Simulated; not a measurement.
# Ba2Cd2Sb2F2, Hartree-Fock: a self-consistent calculation at fixed positions

Program: an electronic-structure code (development build), plane waves with its own PAW datasets. The cell matches entry 7026685 of the Crystallography Open Database, at 1.002 times its volume per atom.

## Input

Lengths are in Å, energies in eV and positions fractional. Keys for the starting density, mixing and convergence are left out.

```yaml
crystal:
  lattice:
    - [4.582594, 0.0, 0.0]
    - [0.0, 4.582594, 0.0]
    - [0.0, 0.0, 9.74722]
  atoms:
    - { symbol: Ba, position: [0.25, 0.25, 0.35865] }
    - { symbol: Ba, position: [0.75, 0.75, 0.64135] }
    - { symbol: Cd, position: [0.25, 0.75, 0.0] }
    - { symbol: Cd, position: [0.75, 0.25, 0.0] }
    - { symbol: Sb, position: [0.25, 0.25, 0.81486] }
    - { symbol: Sb, position: [0.75, 0.75, 0.18514] }
    - { symbol: F, position: [0.25, 0.75, 0.5] }
    - { symbol: F, position: [0.75, 0.25, 0.5] }
kpoints:
  mp_grid: { grid: [3, 3, 1], shift: [0, 0, 0] }
magnetization:
  spin_polarized: false
scf:
  occupations: { method: methfessel_paxton, width: 0.0495 }
hamiltonian:
  pseudopotentials: { kind: paw }
  xc: hf
basis:
  ecutwfc: 420
```

## Result

The hybrid ran on the mesh above. Its free energy and density were then corrected to a 4×4×2 mesh, by adding the change that a PBE run showed between the two meshes.

- Free energy: -42616.0020 eV per cell, -5327.0003 eV per atom (its zero depends on the PAW datasets)
- Valence electrons: 104
- k-points at the start of the run: 3
- Spin: not polarised

Electrons near each atom are the smooth valence density's integral over a sphere (radii in Å: Ba 1.40, Cd 1.40, Sb 1.40, F 0.96). The spheres may overlap, only waves up to 11 Å⁻¹ are summed, and the values aren't ionic charges.

| Atom | Electrons |
|---|---|
| Ba 1 | 7.28 |
| Ba 2 | 7.28 |
| Cd 3 | 18.69 |
| Cd 4 | 18.69 |
| Sb 5 | 13.26 |
| Sb 6 | 13.26 |
| F 7 | 6.84 |
| F 8 | 6.84 |

Long-wave Fourier components of the smooth valence density, as its integral over the cell times exp(-iG·r), in electrons:

| h k l | d, Å | Re | Im |
|---|---|---|---|
| 0 0 1 | 9.747 | 24.6 | 0.00 |
| 0 0 2 | 4.874 | 27.6 | 0.00 |
| 0 1 1 | 4.147 | 12.4 | 0.00 |
| 0 1 -1 | 4.147 | -12.4 | 0.00 |
| 1 0 1 | 4.147 | 12.4 | 0.00 |
| 1 0 -1 | 4.147 | -12.4 | 0.00 |
| 0 1 2 | 3.338 | 22.1 | 0.00 |
| 0 1 -2 | 3.338 | -22.1 | 0.00 |
| 1 0 2 | 3.338 | 22.1 | 0.00 |
| 1 0 -2 | 3.338 | -22.1 | 0.00 |
| 0 0 3 | 3.249 | 5.68 | 0.00 |
| 1 1 0 | 3.240 | 13.3 | 0.00 |
| 1 -1 0 | 3.240 | -13.3 | 0.00 |
| 1 1 1 | 3.075 | 13.3 | 0.00 |

This state isn't known to be the ground state.
